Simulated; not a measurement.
# Cs2Gd2Hg2Se6, r2SCAN: a self-consistent calculation at fixed positions

Program: an electronic-structure code (development build), plane waves with its own PAW datasets. The cell matches entry 4313801 of the Crystallography Open Database, at 0.990 times its volume per atom.

## Input

Lengths are in Å, energies in eV and positions fractional. Keys for the starting density, mixing and convergence are left out.

```yaml
crystal:
  lattice:
    - [2.13110475, 7.91234248, 0.0]
    - [2.13110475, -7.91234248, 0.0]
    - [0.0, 0.0, -11.07737915]
  atoms:
    - { symbol: Cs, position: [0.74345, 0.25655, 0.75] }
    - { symbol: Cs, position: [0.25655, 0.74345, 0.25] }
    - { symbol: Gd, position: [0.0, 0.0, 0.0] }
    - { symbol: Gd, position: [0.0, 0.0, 0.5] }
    - { symbol: Hg, position: [0.45395, 0.54605, 0.75] }
    - { symbol: Hg, position: [0.54605, 0.45395, 0.25] }
    - { symbol: Se, position: [0.37718, 0.62282, 0.95603] }
    - { symbol: Se, position: [0.62282, 0.37718, 0.45603] }
    - { symbol: Se, position: [0.62282, 0.37718, 0.04397] }
    - { symbol: Se, position: [0.37718, 0.62282, 0.54397] }
    - { symbol: Se, position: [0.06076, 0.93924, 0.75] }
    - { symbol: Se, position: [0.93924, 0.06076, 0.25] }
kpoints:
  mp_grid: { grid: [5, 5, 2], shift: [0.0, 0.0, 0.0] }
magnetization:
  spin_polarized: false
scf:
  occupations: { method: fermi_dirac }
  lower_state_search: standard
hamiltonian:
  pseudopotentials: { kind: paw }
  xc: r2scan
basis:
  ecutwfc: 500
```

## Result

- Free energy: -90589.2353 eV per cell, -7549.1029 eV per atom (its zero depends on the PAW datasets)
- Energy extrapolated to zero smearing: -90589.0529 eV per cell
- Valence electrons: 190
- k-points at the start of the run: 18
- Spin: not polarised

Electrons near each atom are the smooth valence density's integral over a sphere (radii in Å: Cs 1.40, Gd 1.40, Hg 1.40, Se 1.40). The spheres may overlap, only waves up to 11 Å⁻¹ are summed, and the values aren't ionic charges.

| Atom | Electrons |
|---|---|
| Cs 1 | 6.71 |
| Cs 2 | 6.71 |
| Gd 3 | 15.73 |
| Gd 4 | 15.73 |
| Hg 5 | 18.69 |
| Hg 6 | 18.69 |
| Se 7 | 15.08 |
| Se 8 | 15.08 |
| Se 9 | 15.08 |
| Se 10 | 15.08 |
| Se 11 | 15.11 |
| Se 12 | 15.11 |

Long-wave Fourier components of the smooth valence density, as its integral over the cell times exp(-iG·r), in electrons:

| h k l | d, Å | Re | Im |
|---|---|---|---|
| 1 -1 0 | 7.912 | 72.0 | 0.00 |
| 1 -1 1 | 6.439 | -14.1 | 0.00 |
| 1 -1 -1 | 6.439 | 14.1 | 0.00 |
| 0 0 2 | 5.539 | 3.02 | 0.00 |
| 1 -1 2 | 4.537 | -6.99 | 0.00 |
| 1 -1 -2 | 4.537 | -6.99 | 0.00 |
| 0 1 0 | 4.115 | -16.9 | 0.00 |
| 1 0 0 | 4.115 | -16.9 | 0.00 |
| 2 -2 0 | 3.956 | -3.15 | 0.00 |
| 1 0 1 | 3.858 | 18.5 | 0.00 |
| 1 0 -1 | 3.858 | -18.5 | 0.00 |
| 0 1 1 | 3.858 | -18.5 | 0.00 |
| 0 1 -1 | 3.858 | 18.5 | 0.00 |
| 2 -2 1 | 3.726 | -3.91 | 0.00 |

This state isn't known to be the ground state.
